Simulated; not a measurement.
# HoClO4Bi2In, a composed functional: a self-consistent calculation at fixed positions

Program: an electronic-structure code (development build), plane waves with its own PAW datasets. The cell is a crystal's, with a point defect. It was generated, and needn't be a real material.

## Input

Lengths are in Å, energies in eV and positions fractional. Keys for the starting density, mixing and convergence are left out.

```yaml
crystal:
  lattice:
    - [3.945655, 0.017631, -0.043457]
    - [0.017631, 3.84124, 0.022764]
    - [-0.100308, 0.052544, 9.248086]
  atoms:
    - { symbol: Ho, position: [0.955055, 0.972904, 0.008037] }
    - { symbol: Cl, position: [0.01803, 0.961443, 0.51614] }
    - { symbol: O, position: [0.52092, 0.977318, 0.818419] }
    - { symbol: O, position: [0.99322, 0.489544, 0.853555] }
    - { symbol: O, position: [0.494563, 0.988356, 0.160054] }
    - { symbol: O, position: [0.957411, 0.485231, 0.151271] }
    - { symbol: Bi, position: [0.541744, 0.508352, 0.717039] }
    - { symbol: Bi, position: [0.57346, 0.516759, 0.267781] }
    - { symbol: In, position: [0.486485, 0.992164, 0.454508] }
kpoints:
  mp_grid: { grid: [5, 5, 2], shift: [0.5, 0.0, 0.0] }
magnetization:
  spin_polarized: false
scf:
  occupations: { method: fermi_dirac, width: 0.0759 }
  lower_state_search: "off"
hamiltonian:
  pseudopotentials: { kind: paw }
  xc: { exchange: { rpbe: 0.48, pbe: 0.52 }, correlation: pbe }
basis:
  ecutwfc: 420
```

## Result

- Free energy: -45080.0061 eV per cell, -5008.8896 eV per atom (its zero depends on the PAW datasets)
- Energy extrapolated to zero smearing: -45079.7510 eV per cell
- Valence electrons: 95
- k-points at the start of the run: 26
- Spin: not polarised

Electrons near each atom are the smooth valence density's integral over a sphere (radii in Å: Ho 1.40, Cl 1.28, O 0.95, Bi 1.40, In 1.40). The spheres may overlap, only waves up to 11 Å⁻¹ are summed, and the values aren't ionic charges.

| Atom | Electrons |
|---|---|
| Ho 1 | 19.00 |
| Cl 2 | 6.89 |
| O 3 | 5.71 |
| O 4 | 5.65 |
| O 5 | 5.74 |
| O 6 | 5.80 |
| Bi 7 | 12.96 |
| Bi 8 | 13.44 |
| In 9 | 12.63 |

Long-wave Fourier components of the smooth valence density, as its integral over the cell times exp(-iG·r), in electrons:

| h k l | d, Å | Re | Im |
|---|---|---|---|
| 0 0 1 | 9.246 | 9.91 | -3.67 |
| 0 0 2 | 4.623 | 0.55 | 0.07 |
| 1 0 0 | 3.945 | -8.04 | 12.2 |
| 0 1 0 | 3.841 | 9.49 | 5.99 |
| 1 0 -1 | 3.658 | 20.9 | 4.00 |
| 1 0 1 | 3.600 | 24.7 | 7.02 |
| 0 1 1 | 3.562 | 4.56 | -1.33 |
| 0 1 -1 | 3.532 | 4.18 | 3.23 |
| 0 0 3 | 3.082 | -5.06 | -7.30 |
| 1 0 -2 | 3.034 | 25.4 | 0.68 |
| 0 1 2 | 2.971 | 35.1 | 4.62 |
| 1 0 2 | 2.969 | 26.8 | -6.73 |
| 0 1 -2 | 2.937 | 35.0 | -0.75 |
| 1 1 0 | 2.765 | 3.84 | -3.44 |

This state isn't known to be the ground state.
